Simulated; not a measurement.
# O7Mg2P2Pt2GdIn, RPBE +U: a self-consistent calculation at fixed positions

Program: an electronic-structure code (development build), plane waves with its own PAW datasets. The cell is a stack of two films. It was generated, and needn't be a real material.

## Input

Lengths are in Å, energies in eV and positions fractional. Keys for the starting density, mixing and convergence are left out.

```yaml
crystal:
  lattice:
    - [5.150099, 0.034227, 0.038871]
    - [-0.24959, 7.154041, 0.15764]
    - [0.045233, 0.131904, 6.018698]
  atoms:
    - { symbol: O, position: [0.867058, 0.479845, 0.286955] }
    - { symbol: O, position: [0.291633, 0.652578, 0.404432] }
    - { symbol: O, position: [0.807514, 0.136758, 0.347365] }
    - { symbol: O, position: [0.445466, 0.308699, 0.16458] }
    - { symbol: O, position: [0.932463, 0.819778, 0.234343] }
    - { symbol: Mg, position: [0.143325, 0.093383, 0.17697] }
    - { symbol: Mg, position: [0.596235, 0.871671, 0.397344] }
    - { symbol: P, position: [0.067422, 0.648706, 0.22384] }
    - { symbol: P, position: [0.672616, 0.305114, 0.361146] }
    - { symbol: O, position: [0.336548, 0.05225, 0.492991] }
    - { symbol: O, position: [0.388593, 0.909394, 0.071195] }
    - { symbol: Pt, position: [0.688236, 0.956778, 0.809348] }
    - { symbol: Pt, position: [0.689514, 0.459305, 0.814622] }
    - { symbol: Gd, position: [0.185699, 0.705701, 0.811211] }
    - { symbol: In, position: [0.184707, 0.206755, 0.808055] }
kpoints:
  mp_grid: { grid: [4, 3, 3], shift: [0.0, 0.5, 0.5] }
magnetization:
  spin_polarized: false
scf:
  occupations: { method: fermi_dirac }
hamiltonian:
  pseudopotentials: { kind: paw }
  xc: rpbe
  hubbard:
    projectors: all-electron-ortho-atomic
    sites: [{ species: Gd, l: f, u_eff: 4.76 }]
basis:
  ecutwfc: 420
```

## Result

- Free energy: -49369.7706 eV per cell, -3291.3180 eV per atom (its zero depends on the PAW datasets)
- Energy extrapolated to zero smearing: -49369.6628 eV per cell
- Valence electrons: 139
- k-points at the start of the run: 19
- Spin: not polarised

Electrons near each atom are the smooth valence density's integral over a sphere (radii in Å: O 0.95, Mg 1.40, P 1.39, Pt 1.40, Gd 1.40, In 1.40). The spheres may overlap, only waves up to 11 Å⁻¹ are summed, and the values aren't ionic charges.

| Atom | Electrons |
|---|---|
| O 1 | 6.01 |
| O 2 | 5.83 |
| O 3 | 6.08 |
| O 4 | 5.72 |
| O 5 | 6.07 |
| Mg 6 | 9.62 |
| Mg 7 | 9.44 |
| P 8 | 8.57 |
| P 9 | 7.96 |
| O 10 | 5.59 |
| O 11 | 5.63 |
| Pt 12 | 16.79 |
| Pt 13 | 16.68 |
| Gd 14 | 15.90 |
| In 15 | 11.37 |

Eigenvalues of the Hubbard occupation matrices (for one spin):

- Gd 14 4f: 0.00 0.00 0.01 0.80 0.99 0.99 1.00

Long-wave Fourier components of the smooth valence density, as its integral over the cell times exp(-iG·r), in electrons:

| h k l | d, Å | Re | Im |
|---|---|---|---|
| 0 1 0 | 7.150 | 14.2 | 6.27 |
| 0 0 1 | 6.014 | 10.4 | 7.54 |
| 1 0 0 | 5.148 | -4.79 | 0.59 |
| 0 1 1 | 4.706 | -5.88 | -8.62 |
| 0 1 -1 | 4.506 | 1.47 | 4.99 |
| 1 -1 0 | 4.236 | -10.3 | -6.25 |
| 1 1 0 | 4.122 | -0.92 | -2.95 |
| 1 0 1 | 3.943 | 1.76 | -10.5 |
| 1 0 -1 | 3.879 | 7.33 | 0.93 |
| 0 2 0 | 3.575 | 5.91 | 1.83 |
| 1 -1 -1 | 3.484 | 10.7 | -6.56 |
| 1 1 1 | 3.463 | 0.90 | 0.93 |
| 1 -1 1 | 3.443 | 2.91 | -12.1 |
| 1 1 -1 | 3.340 | 4.52 | -2.58 |

This state isn't known to be the ground state.
